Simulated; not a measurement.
# Cr2F6K2, PBE +U: a self-consistent calculation at fixed positions

Program: an electronic-structure code (development build), plane waves with its own PAW datasets. The cell is a known structure type with other elements put in, at an estimated volume. It was generated, and needn't be a real material.

## Input

Lengths are in Å, energies in eV and positions fractional. Keys for the starting density, mixing and convergence are left out.

```yaml
crystal:
  lattice:
    - [4.27846565, 0.0, 0.0]
    - [0.0, 4.27846565, 0.0]
    - [0.0, 0.0, 8.55693129]
  atoms:
    - { symbol: Cr, position: [0.0, 0.0, 0.0], spin: 3.0 }
    - { symbol: Cr, position: [0.0, 0.0, 0.5], spin: 3.0 }
    - { symbol: F, position: [0.5, 0.0, 0.0] }
    - { symbol: F, position: [0.5, 0.0, 0.5] }
    - { symbol: F, position: [0.0, 0.5, 0.0] }
    - { symbol: F, position: [0.0, 0.5, 0.5] }
    - { symbol: F, position: [0.0, 0.0, 0.25] }
    - { symbol: F, position: [0.0, 0.0, 0.75] }
    - { symbol: K, position: [0.5, 0.5, 0.25] }
    - { symbol: K, position: [0.5, 0.5, 0.75] }
kpoints:
  mp_grid: { grid: [4, 4, 2], shift: [0.0, 0.0, 0.5] }
magnetization:
  spin_polarized: true
scf:
  occupations: { method: fermi_dirac }
hamiltonian:
  pseudopotentials: { kind: paw }
  xc: pbe
  hubbard:
    sites: [{ species: Cr, l: d, u_eff: 5.96 }]
    projectors: all-electron-ortho-atomic
basis:
  ecutwfc: 420
```

## Result

- Free energy: -14685.8954 eV per cell, -1468.5895 eV per atom (its zero depends on the PAW datasets)
- Energy extrapolated to zero smearing: -14685.8953 eV per cell
- Valence electrons: 88
- k-points at the start of the run: 16 (the crystal's symmetry wasn't imposed)
- Spin: collinear
- Total spin moment of the cell: about 8.0 μB

Electrons near each atom are the smooth valence density's integral over a sphere (radii in Å: Cr 1.40, F 0.96, K 1.40). The spheres may overlap, only waves up to 11 Å⁻¹ are summed, and the values aren't ionic charges. The spin moments are the program's own, from other spheres that don't overlap.

| Atom | Electrons | Spin moment, μB |
|---|---|---|
| Cr 1 | 13.00 | 3.29 |
| Cr 2 | 12.98 | 3.28 |
| F 3 | 6.72 | 0.03 |
| F 4 | 6.71 | 0.00 |
| F 5 | 6.72 | 0.03 |
| F 6 | 6.72 | 0.02 |
| F 7 | 6.72 | 0.01 |
| F 8 | 6.72 | 0.01 |
| K 9 | 7.80 | 0.00 |
| K 10 | 7.80 | 0.00 |

Long-wave Fourier components of the smooth valence density, as its integral over the cell times exp(-iG·r), in electrons:

| h k l | d, Å | Re | Im |
|---|---|---|---|
| 0 0 1 | 8.557 | 0.07 | 0.00 |
| 0 1 0 | 4.279 | 21.7 | 0.00 |
| 1 0 0 | 4.279 | 21.8 | 0.00 |
| 0 0 2 | 4.279 | 21.8 | 0.00 |
| 0 1 1 | 3.827 | 0.04 | 0.00 |
| 0 1 -1 | 3.827 | 0.04 | 0.00 |
| 1 0 1 | 3.827 | -0.04 | 0.00 |
| 1 0 -1 | 3.827 | -0.04 | 0.00 |
| 1 1 0 | 3.025 | 17.7 | 0.00 |
| 1 -1 0 | 3.025 | 17.7 | 0.00 |
| 0 1 2 | 3.025 | 17.7 | 0.00 |
| 0 1 -2 | 3.025 | 17.7 | 0.00 |
| 1 0 2 | 3.025 | 17.8 | 0.00 |
| 1 0 -2 | 3.025 | 17.8 | 0.00 |

This state isn't known to be the ground state.
